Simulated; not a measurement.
# K2SnCl6, RPBE with spin-orbit coupling: a self-consistent calculation at fixed positions

Program: an electronic-structure code (development build), plane waves with its own PAW datasets. The cell is strained, with displaced atoms. It was generated, and needn't be a real material.

## Input

Lengths are in Å, energies in eV and positions fractional. Keys for the starting density, mixing and convergence are left out.

```yaml
crystal:
  lattice:
    - [0.125563, 5.089153, 5.113999]
    - [5.132336, 0.113397, 5.126165]
    - [5.173058, 5.14204, 0.072676]
  atoms:
    - { symbol: K, position: [0.263094, 0.322841, 0.21655] }
    - { symbol: K, position: [0.812107, 0.70037, 0.70459] }
    - { symbol: Sn, position: [0.00189, 0.985413, 0.021065] }
    - { symbol: Cl, position: [0.735096, 0.293984, 0.230034] }
    - { symbol: Cl, position: [0.228612, 0.804575, 0.22674] }
    - { symbol: Cl, position: [0.226525, 0.767643, 0.73274] }
    - { symbol: Cl, position: [0.746757, 0.255481, 0.743096] }
    - { symbol: Cl, position: [0.203939, 0.262636, 0.746756] }
    - { symbol: Cl, position: [0.78888, 0.799769, 0.193728] }
kpoints:
  mp_grid: { grid: [3, 3, 3], shift: [0.5, 0.5, 0.0] }
magnetization:
  noncollinear: true
  spin_orbit: true
scf:
  occupations: { method: fermi_dirac, width: 0.0424 }
hamiltonian:
  pseudopotentials: { kind: paw_fr }
  xc: rpbe
basis:
  ecutwfc: 420
```

## Result

- Free energy: -15629.5256 eV per cell, -1736.6140 eV per atom (its zero depends on the PAW datasets)
- Energy extrapolated to zero smearing: -15629.5256 eV per cell
- Valence electrons: 74
- k-points at the start of the run: 14
- Spin: spinor wavefunctions, with every site's spin moment under 0.01 μB

Electrons near each atom are the smooth valence density's integral over a sphere (radii in Å: K 1.40, Sn 1.40, Cl 1.28). The spheres may overlap, only waves up to 11 Å⁻¹ are summed, and the values aren't ionic charges.

| Atom | Electrons |
|---|---|
| K 1 | 7.79 |
| K 2 | 7.81 |
| Sn 3 | 12.65 |
| Cl 4 | 6.21 |
| Cl 5 | 6.35 |
| Cl 6 | 6.22 |
| Cl 7 | 6.21 |
| Cl 8 | 6.25 |
| Cl 9 | 6.50 |

Long-wave Fourier components of the smooth valence density, as its integral over the cell times exp(-iG·r), in electrons:

| h k l | d, Å | Re | Im |
|---|---|---|---|
| 1 1 1 | 5.983 | 16.4 | -0.81 |
| 0 0 1 | 5.870 | 13.6 | -0.95 |
| 0 1 0 | 5.807 | 8.12 | 0.75 |
| 1 0 0 | 5.789 | 17.8 | -0.41 |
| 0 1 1 | 5.087 | 9.43 | -2.95 |
| 1 1 0 | 5.083 | 10.2 | 4.75 |
| 1 0 1 | 5.057 | 7.80 | 1.28 |
| 1 1 2 | 3.646 | 11.0 | -0.07 |
| 1 2 1 | 3.626 | 9.96 | 0.21 |
| 2 1 1 | 3.606 | 12.3 | -3.40 |
| 1 0 -1 | 3.567 | 11.3 | -3.07 |
| 0 1 -1 | 3.564 | 11.5 | 1.48 |
| 1 -1 0 | 3.529 | 10.6 | -5.66 |
| 1 2 2 | 3.111 | 3.14 | -1.45 |

This state isn't known to be the ground state.
